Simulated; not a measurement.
# SnGa, a composed functional: a self-consistent calculation at fixed positions

Program: an electronic-structure code (development build), plane waves with its own PAW datasets. The system is an isolated atom, molecule or cluster in a periodic box.

## Input

Lengths are in Å, energies in eV and positions fractional. Keys for the starting density, mixing and convergence are left out.

```yaml
crystal:
  lattice:
    - [12.691343, 0.0, 0.0]
    - [0.0, 12.526015, 0.0]
    - [0.0, 0.0, 10.428724]
  atoms:
    - { symbol: Sn, position: [0.432303105, 0.433094181, 0.506938034], spin: 1.0 }
    - { symbol: Ga, position: [0.567696895, 0.566905819, 0.493061966], spin: 0.0 }
kpoints:
  mp_grid: { grid: [1, 1, 1], shift: [0.0, 0.0, 0.0] }
magnetization:
  spin_polarized: true
scf:
  occupations: { method: gaussian, width: 0.0216 }
hamiltonian:
  pseudopotentials: { kind: paw }
  xc: { exchange: { rpbe: 0.25, slater: 0.75 }, correlation: pbe }
basis:
  ecutwfc: 420
```

## Result

- Free energy: -9571.2824 eV per cell, -4785.6412 eV per atom (its zero depends on the PAW datasets)
- Energy extrapolated to zero smearing: -9571.2824 eV per cell
- Valence electrons: 27
- k-points at the start of the run: 1
- Spin: collinear
- Total spin moment of the cell: about 3.0 μB

Electrons near each atom are the smooth valence density's integral over a sphere (radii in Å: Sn 1.40, Ga 1.40). The spheres may overlap, only waves up to 11 Å⁻¹ are summed, and the values aren't ionic charges. The spin moments are the program's own, from other spheres that don't overlap.

| Atom | Electrons | Spin moment, μB |
|---|---|---|
| Sn 1 | 12.18 | 0.32 |
| Ga 2 | 11.78 | 0.26 |

Long-wave Fourier components of the smooth valence density, as its integral over the cell times exp(-iG·r), in electrons:

| h k l | d, Å | Re | Im |
|---|---|---|---|
| 1 0 0 | 12.691 | -23.8 | -0.35 |
| 0 1 0 | 12.526 | -23.8 | -0.35 |
| 0 0 1 | 10.429 | -25.7 | 0.03 |
| 1 1 0 | 8.915 | 16.7 | 0.52 |
| 1 -1 0 | 8.915 | 25.3 | 0.00 |
| 1 0 1 | 8.057 | 23.1 | 0.22 |
| 1 0 -1 | 8.057 | 22.2 | 0.27 |
| 0 1 1 | 8.015 | 23.1 | 0.22 |
| 0 1 -1 | 8.015 | 22.3 | 0.26 |
| 1 1 1 | 6.777 | -16.8 | -0.32 |
| 1 1 -1 | 6.777 | -15.2 | -0.35 |
| 1 -1 1 | 6.777 | -24.1 | 0.02 |
| 1 -1 -1 | 6.777 | -24.1 | -0.02 |
| 2 0 0 | 6.346 | 15.7 | 0.28 |

This state isn't known to be the ground state.
